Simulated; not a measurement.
# ZnBiO6Sr2, a composed functional: a self-consistent calculation at fixed positions

Program: an electronic-structure code (development build), plane waves with its own PAW datasets. The cell is a known structure type with other elements put in, at an estimated volume. It was generated, and needn't be a real material.

## Input

Lengths are in Å, energies in eV and positions fractional. Keys for the starting density, mixing and convergence are left out.

```yaml
crystal:
  lattice:
    - [0.0, 4.155933, 4.155933]
    - [4.155933, 0.0, 4.155933]
    - [4.155933, 4.155933, 0.0]
  atoms:
    - { symbol: Zn, position: [0.5, 0.5, 0.5] }
    - { symbol: Bi, position: [0.0, 0.0, 0.0] }
    - { symbol: O, position: [0.725, 0.275, 0.275] }
    - { symbol: O, position: [0.275, 0.725, 0.275] }
    - { symbol: O, position: [0.275, 0.725, 0.725] }
    - { symbol: O, position: [0.725, 0.275, 0.725] }
    - { symbol: O, position: [0.275, 0.275, 0.725] }
    - { symbol: O, position: [0.725, 0.725, 0.275] }
    - { symbol: Sr, position: [0.25, 0.25, 0.25] }
    - { symbol: Sr, position: [0.75, 0.75, 0.75] }
kpoints:
  mp_grid: { grid: [4, 4, 4], shift: [0.0, 0.0, 0.0] }
magnetization:
  spin_polarized: false
scf:
  occupations: { method: cold, width: 0.0269 }
  lower_state_search: "off"
hamiltonian:
  pseudopotentials: { kind: paw }
  xc: { exchange: r2scan, correlation: pbesol }
basis:
  ecutwfc: 500
```

## Result

- Free energy: -26300.7839 eV per cell, -2630.0784 eV per atom (its zero depends on the PAW datasets)
- Energy extrapolated to zero smearing: -26300.7827 eV per cell
- Valence electrons: 83
- k-points at the start of the run: 8
- Spin: not polarised

Electrons near each atom are the smooth valence density's integral over a sphere (radii in Å: Zn 1.40, Bi 1.40, O 0.95, Sr 1.40). The spheres may overlap, only waves up to 11 Å⁻¹ are summed, and the values aren't ionic charges.

| Atom | Electrons |
|---|---|
| Zn 1 | 13.06 |
| Bi 2 | 12.61 |
| O 3 | 5.64 |
| O 4 | 5.64 |
| O 5 | 5.64 |
| O 6 | 5.64 |
| O 7 | 5.64 |
| O 8 | 5.64 |
| Sr 9 | 7.92 |
| Sr 10 | 7.92 |

Long-wave Fourier components of the smooth valence density, as its integral over the cell times exp(-iG·r), in electrons:

| h k l | d, Å | Re | Im |
|---|---|---|---|
| 0 0 1 | 4.799 | -4.11 | 0.00 |
| 0 1 0 | 4.799 | -4.11 | 0.00 |
| 1 0 0 | 4.799 | -4.11 | 0.00 |
| 1 1 1 | 4.799 | -4.11 | 0.00 |
| 0 1 1 | 4.156 | 18.2 | 0.00 |
| 1 0 1 | 4.156 | 18.2 | 0.00 |
| 1 1 0 | 4.156 | 18.2 | 0.00 |
| 1 2 1 | 2.939 | 16.6 | 0.00 |
| 2 1 1 | 2.939 | 16.6 | 0.00 |
| 0 1 -1 | 2.939 | 16.6 | 0.00 |
| 1 0 -1 | 2.939 | 16.6 | 0.00 |
| 1 1 2 | 2.939 | 16.6 | 0.00 |
| 1 -1 0 | 2.939 | 16.6 | 0.00 |
| 0 1 2 | 2.506 | 0.04 | 0.00 |

This state isn't known to be the ground state.
